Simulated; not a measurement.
# La2Se4V2O2, r2SCAN: a self-consistent calculation at fixed positions

Program: an electronic-structure code (development build), plane waves with its own PAW datasets. The cell matches entry 7042686 of the Crystallography Open Database, at 0.978 times its volume per atom.

## Input

Lengths are in Å, energies in eV and positions fractional. Keys for the starting density, mixing and convergence are left out.

```yaml
crystal:
  lattice:
    - [0.0, 3.857392, 0.0]
    - [5.813288, -1.928696, 0.0]
    - [0.028024, 0.0, -8.37479]
  atoms:
    - { symbol: La, position: [0.23032, 0.46064, 0.80207] }
    - { symbol: La, position: [0.76968, 0.53936, 0.19793] }
    - { symbol: Se, position: [0.95307, 0.90614, 0.80056] }
    - { symbol: Se, position: [0.04693, 0.09386, 0.19944] }
    - { symbol: Se, position: [0.64068, 0.28136, 0.53517] }
    - { symbol: Se, position: [0.35932, 0.71864, 0.46483] }
    - { symbol: V, position: [0.5, 0.0, 0.0] }
    - { symbol: V, position: [0.0, 0.0, 0.5] }
    - { symbol: O, position: [0.6629, 0.3258, 0.9418] }
    - { symbol: O, position: [0.3371, 0.6742, 0.0582] }
kpoints:
  mp_grid: { grid: [5, 3, 2], shift: [0.5, 0.0, 0.5] }
magnetization:
  spin_polarized: false
scf:
  occupations: { method: fermi_dirac }
  lower_state_search: "off"
hamiltonian:
  pseudopotentials: { kind: paw }
  xc: r2scan
basis:
  ecutwfc: 500
```

## Result

- Free energy: -41428.2682 eV per cell, -4142.8268 eV per atom (its zero depends on the PAW datasets)
- Energy extrapolated to zero smearing: -41428.0722 eV per cell
- Valence electrons: 124
- k-points at the start of the run: 15
- Spin: not polarised

Electrons near each atom are the smooth valence density's integral over a sphere (radii in Å: La 1.40, Se 1.40, V 1.40, O 0.95). The spheres may overlap, only waves up to 11 Å⁻¹ are summed, and the values aren't ionic charges.

| Atom | Electrons |
|---|---|
| La 1 | 8.22 |
| La 2 | 8.22 |
| Se 3 | 15.22 |
| Se 4 | 15.22 |
| Se 5 | 15.21 |
| Se 6 | 15.21 |
| V 7 | 12.41 |
| V 8 | 12.11 |
| O 9 | 5.75 |
| O 10 | 5.75 |

Long-wave Fourier components of the smooth valence density, as its integral over the cell times exp(-iG·r), in electrons:

| h k l | d, Å | Re | Im |
|---|---|---|---|
| 0 0 1 | 8.375 | -3.26 | 0.00 |
| 0 1 0 | 5.813 | 20.0 | 0.00 |
| 0 1 1 | 4.783 | 1.44 | 0.00 |
| 0 1 -1 | 4.768 | 5.06 | 0.00 |
| 0 0 2 | 4.187 | 20.6 | 0.00 |
| 1 0 0 | 3.661 | 4.01 | 0.00 |
| 1 -1 0 | 3.661 | 4.01 | 0.00 |
| 0 1 2 | 3.403 | -8.47 | 0.00 |
| 0 1 -2 | 3.392 | 12.6 | 0.00 |
| 1 0 1 | 3.356 | -5.08 | 0.00 |
| 1 -1 -1 | 3.356 | -5.08 | 0.00 |
| 1 0 -1 | 3.353 | 3.83 | 0.00 |
| 1 -1 1 | 3.353 | 3.83 | 0.00 |
| 0 2 0 | 2.907 | 6.16 | 0.00 |

This state isn't known to be the ground state.
